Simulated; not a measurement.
# O6Ti2Hg2, r2SCAN: a self-consistent calculation at fixed positions

Program: an electronic-structure code (development build), plane waves with its own PAW datasets. The cell matches entry 1528887 of the Crystallography Open Database, at 0.992 times its volume per atom.

## Input

Lengths are in Å, energies in eV and positions fractional. Keys for the starting density, mixing and convergence are left out.

```yaml
crystal:
  lattice:
    - [2.68194422, 1.54841748, 4.52268719]
    - [-2.68194422, 1.54841748, 4.52268719]
    - [0.0, -3.09684494, 4.52268719]
  atoms:
    - { symbol: O, position: [0.665, 0.835, 0.25] }
    - { symbol: O, position: [0.25, 0.665, 0.835] }
    - { symbol: O, position: [0.835, 0.25, 0.665] }
    - { symbol: O, position: [0.75, 0.335, 0.165] }
    - { symbol: O, position: [0.335, 0.165, 0.75] }
    - { symbol: O, position: [0.165, 0.75, 0.335] }
    - { symbol: Ti, position: [0.0, 0.0, 0.0] }
    - { symbol: Ti, position: [0.5, 0.5, 0.5] }
    - { symbol: Hg, position: [0.25, 0.25, 0.25] }
    - { symbol: Hg, position: [0.75, 0.75, 0.75] }
kpoints:
  mp_grid: { grid: [4, 4, 4], shift: [0.0, 0.0, 0.0] }
magnetization:
  spin_polarized: false
scf:
  occupations: { method: cold, width: 0.0519 }
  lower_state_search: "off"
hamiltonian:
  pseudopotentials: { kind: paw }
  xc: r2scan
basis:
  ecutwfc: 500
```

## Result

- Free energy: -36081.1339 eV per cell, -3608.1134 eV per atom (its zero depends on the PAW datasets)
- Energy extrapolated to zero smearing: -36081.1339 eV per cell
- Valence electrons: 100
- k-points at the start of the run: 13
- Spin: not polarised

Electrons near each atom are the smooth valence density's integral over a sphere (radii in Å: O 0.95, Ti 1.40, Hg 1.40). The spheres may overlap, only waves up to 11 Å⁻¹ are summed, and the values aren't ionic charges.

| Atom | Electrons |
|---|---|
| O 1 | 5.74 |
| O 2 | 5.74 |
| O 3 | 5.74 |
| O 4 | 5.74 |
| O 5 | 5.74 |
| O 6 | 5.74 |
| Ti 7 | 11.79 |
| Ti 8 | 11.79 |
| Hg 9 | 18.50 |
| Hg 10 | 18.50 |

Long-wave Fourier components of the smooth valence density, as its integral over the cell times exp(-iG·r), in electrons:

| h k l | d, Å | Re | Im |
|---|---|---|---|
| 1 1 0 | 3.833 | -5.34 | 0.00 |
| 0 1 1 | 3.833 | -5.34 | 0.00 |
| 1 0 1 | 3.833 | -5.34 | 0.00 |
| 1 1 2 | 2.739 | 30.1 | 0.00 |
| 1 2 1 | 2.739 | 30.1 | 0.00 |
| 2 1 1 | 2.739 | 30.1 | 0.00 |
| 0 1 -1 | 2.682 | 25.3 | 0.00 |
| 1 0 -1 | 2.682 | 25.3 | 0.00 |
| 1 -1 0 | 2.682 | 25.3 | 0.00 |
| 0 1 2 | 2.307 | -13.7 | 0.00 |
| 1 2 0 | 2.307 | -13.7 | 0.00 |
| 2 1 0 | 2.307 | 13.7 | 0.00 |
| 0 2 1 | 2.307 | 13.7 | 0.00 |
| 1 0 2 | 2.307 | 13.7 | 0.00 |

This state isn't known to be the ground state.
